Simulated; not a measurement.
# Si8N4O, r2SCAN: a self-consistent calculation at fixed positions

Program: an electronic-structure code (development build), plane waves with its own PAW datasets. The cell is a crystal's, with a point defect. It was generated, and needn't be a real material.

## Input

Lengths are in Å, energies in eV and positions fractional. Keys for the starting density, mixing and convergence are left out.

```yaml
crystal:
  lattice:
    - [-1.744493, 1.767702, 6.256415]
    - [3.518866, 0.06569, -0.010866]
    - [0.131379, 7.397102, -0.059144]
  atoms:
    - { symbol: Si, position: [0.857926, 0.429563, 0.306236] }
    - { symbol: Si, position: [0.855424, 0.436656, 0.753805] }
    - { symbol: Si, position: [0.328066, 0.679099, 0.912155] }
    - { symbol: Si, position: [0.328052, 0.669818, 0.41728] }
    - { symbol: Si, position: [0.698984, 0.869797, 0.850356] }
    - { symbol: Si, position: [0.645232, 0.876062, 0.339192] }
    - { symbol: Si, position: [0.176523, 0.55133, 0.189087] }
    - { symbol: Si, position: [0.151846, 0.588468, 0.701621] }
    - { symbol: "N", position: [0.9704, 0.003115, 0.018492] }
    - { symbol: "N", position: [0.973681, 0.997345, 0.48751] }
    - { symbol: "N", position: [0.501193, 0.269286, 0.620559] }
    - { symbol: "N", position: [0.459977, 0.221634, 0.120593] }
    - { symbol: O, position: [0.770068, 0.122833, 0.066836] }
kpoints:
  mp_grid: { grid: [3, 5, 3], shift: [0.5, 0.5, 0.5] }
magnetization:
  spin_polarized: false
scf:
  occupations: { method: fermi_dirac }
  lower_state_search: "off"
hamiltonian:
  pseudopotentials: { kind: paw }
  xc: r2scan
basis:
  ecutwfc: 500
```

## Result

- Free energy: -7193.6550 eV per cell, -553.3581 eV per atom (its zero depends on the PAW datasets)
- Energy extrapolated to zero smearing: -7193.5496 eV per cell
- Valence electrons: 58
- k-points at the start of the run: 23
- Spin: not polarised

Electrons near each atom are the smooth valence density's integral over a sphere (radii in Å: Si 1.40, N 1.02, O 0.95). The spheres may overlap, only waves up to 11 Å⁻¹ are summed, and the values aren't ionic charges.

| Atom | Electrons |
|---|---|
| Si 1 | 3.90 |
| Si 2 | 4.32 |
| Si 3 | 3.71 |
| Si 4 | 3.92 |
| Si 5 | 4.06 |
| Si 6 | 3.99 |
| Si 7 | 4.03 |
| Si 8 | 4.10 |
| N 9 | 4.76 |
| N 10 | 4.45 |
| N 11 | 4.36 |
| N 12 | 4.42 |
| O 13 | 5.80 |

Long-wave Fourier components of the smooth valence density, as its integral over the cell times exp(-iG·r), in electrons:

| h k l | d, Å | Re | Im |
|---|---|---|---|
| 0 0 1 | 7.121 | 4.43 | -2.92 |
| 1 0 0 | 6.265 | 1.85 | 5.45 |
| 1 0 1 | 5.494 | 1.53 | 3.55 |
| 1 0 -1 | 4.179 | -0.47 | 3.71 |
| 0 0 2 | 3.560 | 5.86 | -6.45 |
| 1 0 2 | 3.530 | 3.90 | 5.54 |
| 1 -1 0 | 3.391 | -0.80 | 2.98 |
| 0 1 0 | 3.381 | 6.07 | -5.70 |
| 2 0 1 | 3.203 | -3.33 | 3.27 |
| 0 1 1 | 3.191 | 2.25 | -5.54 |
| 2 0 0 | 3.133 | 4.65 | 5.35 |
| 1 -1 1 | 3.107 | 0.01 | 3.95 |
| 1 -1 -1 | 3.018 | -4.11 | 2.93 |
| 0 1 -1 | 2.934 | 4.96 | -0.08 |

This state isn't known to be the ground state.
